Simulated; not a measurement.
# N2H2O8, r2SCAN: a self-consistent calculation at fixed positions

Program: an electronic-structure code (development build), plane waves with its own PAW datasets. The cell is a known structure type with other elements put in, at an estimated volume. It was generated, and needn't be a real material.

## Input

Lengths are in Å, energies in eV and positions fractional. Keys for the starting density, mixing and convergence are left out.

```yaml
crystal:
  lattice:
    - [0.0, 4.615992, 0.0]
    - [4.615992, 0.0, 0.0]
    - [2.307996, 2.307996, -5.142236]
  atoms:
    - { symbol: "N", position: [0.625, 0.875, 0.25] }
    - { symbol: "N", position: [0.375, 0.125, 0.75] }
    - { symbol: H, position: [0.875, 0.625, 0.75] }
    - { symbol: H, position: [0.125, 0.375, 0.25] }
    - { symbol: O, position: [0.6581, 0.3095, 0.9118] }
    - { symbol: O, position: [0.8095, 0.4301, 0.4118] }
    - { symbol: O, position: [0.9301, 0.7787, 0.9118] }
    - { symbol: O, position: [0.2787, 0.1581, 0.4118] }
    - { symbol: O, position: [0.3419, 0.6905, 0.0882] }
    - { symbol: O, position: [0.1905, 0.5699, 0.5882] }
    - { symbol: O, position: [0.0699, 0.2213, 0.0882] }
    - { symbol: O, position: [0.7213, 0.8419, 0.5882] }
kpoints:
  mp_grid: { grid: [4, 4, 4], shift: [0.0, 0.0, 0.5] }
magnetization:
  spin_polarized: false
scf:
  occupations: { method: cold, width: 0.0285 }
  lower_state_search: "off"
hamiltonian:
  pseudopotentials: { kind: paw }
  xc: r2scan
basis:
  ecutwfc: 500
```

## Result

- Free energy: -5299.5457 eV per cell, -441.6288 eV per atom (its zero depends on the PAW datasets)
- Energy extrapolated to zero smearing: -5299.5446 eV per cell
- Valence electrons: 60
- k-points at the start of the run: 12
- Spin: not polarised

Electrons near each atom are the smooth valence density's integral over a sphere (radii in Å: N 1.02, H 0.66, O 0.95). The spheres may overlap, only waves up to 11 Å⁻¹ are summed, and the values aren't ionic charges.

| Atom | Electrons |
|---|---|
| N 1 | 3.90 |
| N 2 | 3.90 |
| H 3 | 0.53 |
| H 4 | 0.53 |
| O 5 | 5.18 |
| O 6 | 5.18 |
| O 7 | 5.18 |
| O 8 | 5.18 |
| O 9 | 5.18 |
| O 10 | 5.18 |
| O 11 | 5.18 |
| O 12 | 5.18 |

Long-wave Fourier components of the smooth valence density, as its integral over the cell times exp(-iG·r), in electrons:

| h k l | d, Å | Re | Im |
|---|---|---|---|
| 0 1 0 | 4.211 | -1.07 | 0.00 |
| 0 1 1 | 4.211 | -1.07 | 0.00 |
| 1 0 0 | 4.211 | 1.07 | 0.00 |
| 1 0 1 | 4.211 | -1.07 | 0.00 |
| 1 1 0 | 2.756 | -7.40 | 0.00 |
| 1 1 2 | 2.756 | 7.40 | 0.00 |
| 1 -1 1 | 2.756 | 7.40 | 0.00 |
| 1 -1 -1 | 2.756 | -7.40 | 0.00 |
| 0 1 2 | 2.752 | 3.42 | 0.00 |
| 0 1 -1 | 2.752 | 3.42 | 0.00 |
| 1 0 2 | 2.752 | -3.42 | 0.00 |
| 1 0 -1 | 2.752 | 3.42 | 0.00 |
| 0 0 2 | 2.571 | 7.49 | 0.00 |
| 0 2 1 | 2.308 | -9.93 | 0.00 |

This state isn't known to be the ground state.
